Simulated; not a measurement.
# Hf2Br8, RPBE: a self-consistent calculation at fixed positions

Program: an electronic-structure code (development build), plane waves with its own PAW datasets. The cell is a known structure type with other elements put in, at an estimated volume. It was generated, and needn't be a real material.

## Input

Lengths are in Å, energies in eV and positions fractional. Keys for the starting density, mixing and convergence are left out.

```yaml
crystal:
  lattice:
    - [6.7175, 0.0, 0.0]
    - [0.0, 7.832306, 0.0]
    - [-2.148538, 0.0, 6.222155]
  atoms:
    - { symbol: Hf, position: [0.5, 0.33737, 0.25] }
    - { symbol: Hf, position: [0.5, 0.66263, 0.75] }
    - { symbol: Br, position: [0.2742, 0.6063, 0.0029] }
    - { symbol: Br, position: [0.7258, 0.6063, 0.4971] }
    - { symbol: Br, position: [0.7258, 0.3937, 0.9971] }
    - { symbol: Br, position: [0.2742, 0.3937, 0.5029] }
    - { symbol: Br, position: [0.2443, 0.1375, 0.0233] }
    - { symbol: Br, position: [0.7557, 0.1375, 0.4767] }
    - { symbol: Br, position: [0.7557, 0.8625, 0.9767] }
    - { symbol: Br, position: [0.2443, 0.8625, 0.5233] }
kpoints:
  mp_grid: { grid: [3, 3, 3], shift: [0.5, 0.5, 0.5] }
magnetization:
  spin_polarized: false
scf:
  occupations: { method: fermi_dirac }
  lower_state_search: "off"
hamiltonian:
  pseudopotentials: { kind: paw }
  xc: rpbe
basis:
  ecutwfc: 420
```

## Result

- Free energy: -53797.2367 eV per cell, -5379.7237 eV per atom (its zero depends on the PAW datasets)
- Energy extrapolated to zero smearing: -53797.2367 eV per cell
- Valence electrons: 108
- k-points at the start of the run: 10
- Spin: not polarised

Electrons near each atom are the smooth valence density's integral over a sphere (radii in Å: Hf 1.40, Br 1.40). The spheres may overlap, only waves up to 11 Å⁻¹ are summed, and the values aren't ionic charges.

| Atom | Electrons |
|---|---|
| Hf 1 | 23.95 |
| Hf 2 | 23.95 |
| Br 3 | 6.16 |
| Br 4 | 6.16 |
| Br 5 | 6.16 |
| Br 6 | 6.16 |
| Br 7 | 6.16 |
| Br 8 | 6.16 |
| Br 9 | 6.16 |
| Br 10 | 6.16 |

Long-wave Fourier components of the smooth valence density, as the integral over the cell of the density times exp(-iG·r), in electrons:

| h k l | d, Å | Re | Im |
|---|---|---|---|
| 0 1 0 | 7.832 | -28.3 | 0.00 |
| 1 0 0 | 6.350 | -49.0 | 0.00 |
| 1 1 0 | 4.932 | 25.4 | 0.00 |
| 1 -1 0 | 4.932 | 25.4 | 0.00 |
| 0 1 1 | 4.872 | -38.8 | 0.00 |
| 0 1 -1 | 4.872 | 38.8 | 0.00 |
| 1 1 -1 | 4.454 | -38.4 | 0.00 |
| 1 -1 -1 | 4.454 | 38.4 | 0.00 |
| 0 2 0 | 3.916 | -17.1 | 0.00 |
| 1 1 1 | 3.462 | 29.7 | 0.00 |
| 1 -1 1 | 3.462 | -29.7 | 0.00 |
| 1 2 0 | 3.333 | 16.2 | 0.00 |
| 1 -2 0 | 3.333 | 16.2 | 0.00 |
| 0 2 1 | 3.314 | 30.4 | 0.00 |

This state isn't known to be the ground state.
